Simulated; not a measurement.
# Sr2Ag2As2, a composed functional: a self-consistent calculation at fixed positions

Program: an electronic-structure code (development build), plane waves with its own PAW datasets. The cell is strained, with displaced atoms. It was generated, and needn't be a real material.

## Input

Lengths are in Å, energies in eV and positions fractional. Keys for the starting density, mixing and convergence are left out.

```yaml
crystal:
  lattice:
    - [4.542911, -0.014396, -0.02535]
    - [-2.283923, 3.867224, 0.014087]
    - [-0.046407, 0.002985, 8.2517]
  atoms:
    - { symbol: Sr, position: [0.962807, 0.999462, 0.9542] }
    - { symbol: Sr, position: [0.994182, 0.969912, 0.516446] }
    - { symbol: Ag, position: [0.379902, 0.636717, 0.743515] }
    - { symbol: Ag, position: [0.677902, 0.382911, 0.285701] }
    - { symbol: As, position: [0.327148, 0.658753, 0.220198] }
    - { symbol: As, position: [0.682385, 0.315802, 0.778808] }
kpoints:
  mp_grid: { grid: [3, 3, 1], shift: [0, 0, 0] }
magnetization:
  spin_polarized: false
scf:
  occupations: { method: fermi_dirac }
hamiltonian:
  pseudopotentials: { kind: paw }
  xc: { preset: r2scan0, exx: 0.213 }
basis:
  ecutwfc: 500
```

## Result

The hybrid ran on the mesh above. Its free energy and density were then corrected to a 5×5×2 mesh, by adding the change that an r2SCAN run showed between the two meshes.

- Free energy: -32048.6579 eV per cell, -5341.4430 eV per atom (its zero depends on the PAW datasets)
- Valence electrons: 88
- k-points at the start of the run: 5
- Spin: not polarised

Electrons near each atom are the smooth valence density's integral over a sphere (radii in Å: Sr 1.40, Ag 1.40, As 1.40). The spheres may overlap, only waves up to 11 Å⁻¹ are summed, and the values aren't ionic charges.

| Atom | Electrons |
|---|---|
| Sr 1 | 8.11 |
| Sr 2 | 8.02 |
| Ag 3 | 18.28 |
| Ag 4 | 18.18 |
| As 5 | 14.10 |
| As 6 | 14.33 |

Long-wave Fourier components of the smooth valence density, as the integral over the cell of the density times exp(-iG·r), in electrons:

| h k l | d, Å | Re | Im |
|---|---|---|---|
| 0 0 1 | 8.251 | 0.20 | 3.68 |
| 0 0 2 | 4.126 | -39.8 | 7.39 |
| 1 -1 0 | 3.926 | -6.65 | 2.53 |
| 1 0 0 | 3.904 | -15.8 | 5.17 |
| 0 1 0 | 3.860 | -19.8 | 1.47 |
| 1 -1 -1 | 3.559 | 7.95 | 1.48 |
| 1 0 -1 | 3.542 | -2.06 | 0.15 |
| 1 -1 1 | 3.531 | -11.4 | 8.12 |
| 1 0 1 | 3.517 | 1.40 | -2.98 |
| 0 1 1 | 3.497 | 0.11 | 5.14 |
| 0 1 -1 | 3.495 | 1.26 | -4.05 |
| 1 -1 -2 | 2.858 | 10.7 | -1.94 |
| 1 0 -2 | 2.849 | 41.6 | -0.96 |
| 1 -1 2 | 2.830 | 32.7 | -3.12 |

This state isn't known to be the ground state.
